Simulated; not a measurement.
# LiReO6Ba2, RPBE: a self-consistent calculation at fixed positions

Program: an electronic-structure code (development build), plane waves with its own PAW datasets. The cell is a known structure type with other elements put in, then strained and with its atoms displaced. It was generated, and needn't be a real material.

## Input

Lengths are in Å, energies in eV and positions fractional. Keys for the starting density, mixing and convergence are left out.

```yaml
crystal:
  lattice:
    - [0.038809, 3.947695, 4.001284]
    - [4.074142, 0.00738, 4.032713]
    - [4.062052, 3.967033, 0.019471]
  atoms:
    - { symbol: Li, position: [0.518878, 0.489195, 0.481013] }
    - { symbol: Re, position: [0.996149, 0.98941, 0.000554] }
    - { symbol: O, position: [0.757513, 0.25522, 0.242627] }
    - { symbol: O, position: [0.234399, 0.765599, 0.251104] }
    - { symbol: O, position: [0.247776, 0.745281, 0.751742] }
    - { symbol: O, position: [0.732384, 0.248179, 0.752175] }
    - { symbol: O, position: [0.264005, 0.24164, 0.744912] }
    - { symbol: O, position: [0.758775, 0.735032, 0.251594] }
    - { symbol: Ba, position: [0.252224, 0.25689, 0.23722] }
    - { symbol: Ba, position: [0.762861, 0.722271, 0.76917] }
kpoints:
  mp_grid: { grid: [4, 4, 4], shift: [0.5, 0.5, 0.5] }
magnetization:
  spin_polarized: false
scf:
  occupations: { method: gaussian, width: 0.2557 }
  lower_state_search: "off"
hamiltonian:
  pseudopotentials: { kind: paw }
  xc: rpbe
basis:
  ecutwfc: 420
```

## Result

- Free energy: -26426.4619 eV per cell, -2642.6462 eV per atom (its zero depends on the PAW datasets)
- Energy extrapolated to zero smearing: -26426.4618 eV per cell
- Valence electrons: 74
- k-points at the start of the run: 32
- Spin: not polarised

Electrons near each atom are the smooth valence density's integral over a sphere (radii in Å: Li 1.40, Re 1.40, O 0.95, Ba 1.40). The spheres may overlap, only waves up to 11 Å⁻¹ are summed, and the values aren't ionic charges.

| Atom | Electrons |
|---|---|
| Li 1 | 4.00 |
| Re 2 | 13.99 |
| O 3 | 5.65 |
| O 4 | 5.67 |
| O 5 | 5.64 |
| O 6 | 5.64 |
| O 7 | 5.62 |
| O 8 | 5.67 |
| Ba 9 | 7.44 |
| Ba 10 | 7.45 |

Long-wave Fourier components of the smooth valence density, as the integral over the cell of the density times exp(-iG·r), in electrons:

| h k l | d, Å | Re | Im |
|---|---|---|---|
| 1 1 1 | 4.647 | 7.24 | 0.72 |
| 0 1 0 | 4.635 | 7.41 | 0.36 |
| 0 0 1 | 4.617 | 10.1 | -0.30 |
| 1 0 0 | 4.588 | 9.17 | 0.53 |
| 0 1 1 | 4.048 | 12.0 | 0.73 |
| 1 1 0 | 4.007 | 12.0 | 1.04 |
| 1 0 1 | 3.954 | 12.3 | -0.67 |
| 1 2 1 | 2.866 | 6.83 | 1.15 |
| 1 1 2 | 2.838 | 6.77 | 0.55 |
| 1 0 -1 | 2.830 | 6.72 | 1.60 |
| 1 -1 0 | 2.819 | 6.62 | -3.74 |
| 0 1 -1 | 2.819 | 6.60 | 0.52 |
| 2 1 1 | 2.810 | 6.75 | -0.54 |
| 1 2 2 | 2.446 | 3.90 | 0.53 |

This state isn't known to be the ground state.
